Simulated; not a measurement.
# Co2O4, PBE0: a self-consistent calculation at fixed positions

Program: an electronic-structure code (development build), plane waves with its own PAW datasets. The cell is a known structure type with other elements put in, at an estimated volume. It was generated, and needn't be a real material.

## Input

Lengths are in Å, energies in eV and positions fractional. Keys for the starting density, mixing and convergence are left out.

```yaml
crystal:
  lattice:
    - [0.0, 3.627127, 0.0]
    - [3.627127, 0.0, 0.0]
    - [1.813564, 1.813564, -4.558585]
  atoms:
    - { symbol: Co, position: [0.0, 0.0, 0.0], spin: 3.0 }
    - { symbol: Co, position: [0.75, 0.25, 0.5], spin: 3.0 }
    - { symbol: O, position: [0.2066, 0.2066, 0.5868] }
    - { symbol: O, position: [0.9566, 0.4566, 0.0868] }
    - { symbol: O, position: [0.5434, 0.0434, 0.9132] }
    - { symbol: O, position: [0.7934, 0.7934, 0.4132] }
kpoints:
  mp_grid: { grid: [5, 5, 4], shift: [0, 0, 0] }
magnetization:
  spin_polarized: true
scf:
  occupations: { method: fermi_dirac }
hamiltonian:
  pseudopotentials: { kind: paw }
  xc: pbe0
basis:
  ecutwfc: 420
```

## Result

- Free energy: -12511.4151 eV per cell, -2085.2359 eV per atom (its zero depends on the PAW datasets)
- Energy extrapolated to zero smearing: -12511.4148 eV per cell
- Valence electrons: 58
- k-points at the start of the run: 33
- Spin: collinear
- Total spin moment of the cell: about 2.0 μB

Electrons near each atom are the smooth valence density's integral over a sphere (radii in Å: Co 1.39, O 0.95). The spheres may overlap, only waves up to 11 Å⁻¹ are summed, and the values aren't ionic charges. The spin moments are the program's own, from other spheres that don't overlap.

| Atom | Electrons | Spin moment, μB |
|---|---|---|
| Co 1 | 18.10 | 0.62 |
| Co 2 | 18.10 | 0.62 |
| O 3 | 5.68 | 0.17 |
| O 4 | 5.68 | 0.17 |
| O 5 | 5.68 | 0.17 |
| O 6 | 5.68 | 0.17 |

Long-wave Fourier components of the smooth valence density, as the integral over the cell of the density times exp(-iG·r), in electrons:

| h k l | d, Å | Re | Im |
|---|---|---|---|
| 0 1 0 | 3.370 | 15.5 | -15.5 |
| 0 1 1 | 3.370 | 15.5 | 15.5 |
| 1 0 0 | 3.370 | 15.5 | 15.5 |
| 1 0 1 | 3.370 | 15.5 | -15.5 |
| 0 1 2 | 2.329 | 5.32 | -5.32 |
| 0 1 -1 | 2.329 | 5.32 | 5.32 |
| 1 0 2 | 2.329 | 5.32 | 5.32 |
| 1 0 -1 | 2.329 | 5.32 | -5.32 |
| 0 0 2 | 2.279 | 27.4 | 0.00 |
| 1 1 0 | 2.235 | 8.98 | 0.00 |
| 1 1 2 | 2.235 | 8.98 | 0.00 |
| 1 -1 1 | 2.235 | 8.98 | 0.00 |
| 1 -1 -1 | 2.235 | 8.98 | 0.00 |
| 0 2 1 | 1.814 | 27.7 | 0.00 |

This state isn't known to be the ground state. A hybrid can settle in a wrong state on a partly filled d or f shell, so these values are doubtful.
